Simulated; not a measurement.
# FeSi2Se4NdSb, a composed functional: a self-consistent calculation at fixed positions

Program: an electronic-structure code (development build), plane waves with its own PAW datasets. The cell is a stack of two films. It was generated, and needn't be a real material.

## Input

Lengths are in Å, energies in eV and positions fractional. Keys for the starting density, mixing and convergence are left out.

```yaml
crystal:
  lattice:
    - [4.214489, -0.002266, -0.001123]
    - [2.105282, 3.652249, -0.008164]
    - [-0.004204, -0.032851, 15.714303]
  atoms:
    - { symbol: Fe, position: [0.719957, 0.377266, 0.357769] }
    - { symbol: Si, position: [0.384989, 0.037716, 0.15027] }
    - { symbol: Si, position: [0.077141, 0.699675, 0.560605] }
    - { symbol: Se, position: [0.377241, 0.018917, 0.616431] }
    - { symbol: Se, position: [0.092161, 0.678537, 0.089307] }
    - { symbol: Se, position: [0.410215, 0.026341, 0.279537] }
    - { symbol: Se, position: [0.053882, 0.720572, 0.433147] }
    - { symbol: Nd, position: [0.814624, 0.874201, 0.794581] }
    - { symbol: Sb, position: [0.514438, 0.544075, 0.918596] }
kpoints:
  mp_grid: { grid: [5, 5, 2], shift: [0.0, 0.0, 0.0] }
magnetization:
  spin_polarized: false
scf:
  occupations: { method: fermi_dirac, width: 0.1278 }
  lower_state_search: standard
hamiltonian:
  pseudopotentials: { kind: paw }
  xc: { exchange: r2scan, correlation: pbesol }
basis:
  ecutwfc: 500
```

## Result

- Free energy: -41568.5099 eV per cell, -4618.7233 eV per atom (its zero depends on the PAW datasets)
- Energy extrapolated to zero smearing: -41568.1570 eV per cell
- Valence electrons: 117
- k-points at the start of the run: 26
- Spin: not polarised

Electrons near each atom are the smooth valence density's integral over a sphere (radii in Å: Fe 1.40, Si 1.40, Se 1.40, Nd 1.40, Sb 1.40). The spheres may overlap, only waves up to 11 Å⁻¹ are summed, and the values aren't ionic charges.

| Atom | Electrons |
|---|---|
| Fe 1 | 15.13 |
| Si 2 | 3.48 |
| Si 3 | 3.62 |
| Se 4 | 15.06 |
| Se 5 | 14.93 |
| Se 6 | 15.34 |
| Se 7 | 15.38 |
| Nd 8 | 11.49 |
| Sb 9 | 13.11 |

Long-wave Fourier components of the smooth valence density, as its integral over the cell times exp(-iG·r), in electrons:

| h k l | d, Å | Re | Im |
|---|---|---|---|
| 0 0 1 | 15.714 | -10.3 | -13.5 |
| 0 0 2 | 7.857 | -0.84 | 15.9 |
| 0 0 3 | 5.238 | 11.4 | -3.03 |
| 0 0 4 | 3.929 | -26.7 | -12.8 |
| 0 1 0 | 3.653 | 4.38 | 20.5 |
| 1 0 0 | 3.652 | -6.64 | -6.72 |
| 1 1 0 | 3.649 | -1.73 | 9.33 |
| 0 1 -1 | 3.562 | -8.74 | 1.51 |
| 1 0 1 | 3.559 | -6.29 | -3.73 |
| 1 1 -1 | 3.557 | 9.20 | 9.03 |
| 1 0 -1 | 3.556 | 2.34 | 5.31 |
| 0 1 1 | 3.555 | -18.3 | 13.7 |
| 1 1 1 | 3.553 | 8.38 | 5.01 |
| 0 1 -2 | 3.318 | -25.0 | 32.3 |

This state isn't known to be the ground state.
